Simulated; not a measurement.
# Ce2, r2SCAN: a self-consistent calculation at fixed positions

Program: an electronic-structure code (development build), plane waves with its own PAW datasets. The cell matches entry 1533274 of the Crystallography Open Database, at 1.000 times its volume per atom.

## Input

Lengths are in Å, energies in eV and positions fractional. Keys for the starting density, mixing and convergence are left out.

```yaml
crystal:
  lattice:
    - [1.547, 3.0035, 0.0]
    - [1.547, -3.0035, 0.0]
    - [0.0, 0.0, -5.246]
  atoms:
    - { symbol: Ce, position: [0.105, 0.895, 0.75] }
    - { symbol: Ce, position: [0.895, 0.105, 0.25] }
kpoints:
  mp_grid: { grid: [6, 6, 4], shift: [0.5, 0.5, 0.0] }
magnetization:
  spin_polarized: false
scf:
  occupations: { method: fermi_dirac }
  lower_state_search: standard
hamiltonian:
  pseudopotentials: { kind: paw }
  xc: r2scan
basis:
  ecutwfc: 500
```

## Result

- Free energy: -13179.3582 eV per cell, -6589.6791 eV per atom (its zero depends on the PAW datasets)
- Energy extrapolated to zero smearing: -13179.2763 eV per cell
- Valence electrons: 24
- k-points at the start of the run: 36
- Spin: not polarised

Electrons near each atom are the smooth valence density's integral over a sphere (radii in Å: Ce 1.40). The spheres may overlap, only waves up to 11 Å⁻¹ are summed, and the values aren't ionic charges.

| Atom | Electrons |
|---|---|
| Ce 1 | 9.74 |
| Ce 2 | 9.74 |

Long-wave Fourier components of the smooth valence density, as its integral over the cell times exp(-iG·r), in electrons:

| h k l | d, Å | Re | Im |
|---|---|---|---|
| 1 -1 0 | 3.003 | 2.32 | 0.00 |
| 0 1 0 | 2.751 | 6.09 | 0.00 |
| 1 0 0 | 2.751 | 6.09 | 0.00 |
| 0 0 2 | 2.623 | -6.81 | 0.00 |
| 1 -1 1 | 2.607 | 6.51 | 0.00 |
| 1 -1 -1 | 2.607 | -6.51 | 0.00 |
| 0 1 1 | 2.436 | -3.48 | 0.00 |
| 0 1 -1 | 2.436 | 3.48 | 0.00 |
| 1 0 1 | 2.436 | 3.48 | 0.00 |
| 1 0 -1 | 2.436 | -3.48 | 0.00 |
| 1 -1 2 | 1.976 | -0.63 | 0.00 |
| 1 -1 -2 | 1.976 | -0.63 | 0.00 |
| 0 1 2 | 1.898 | -1.71 | 0.00 |
| 0 1 -2 | 1.898 | -1.71 | 0.00 |

This state isn't known to be the ground state.
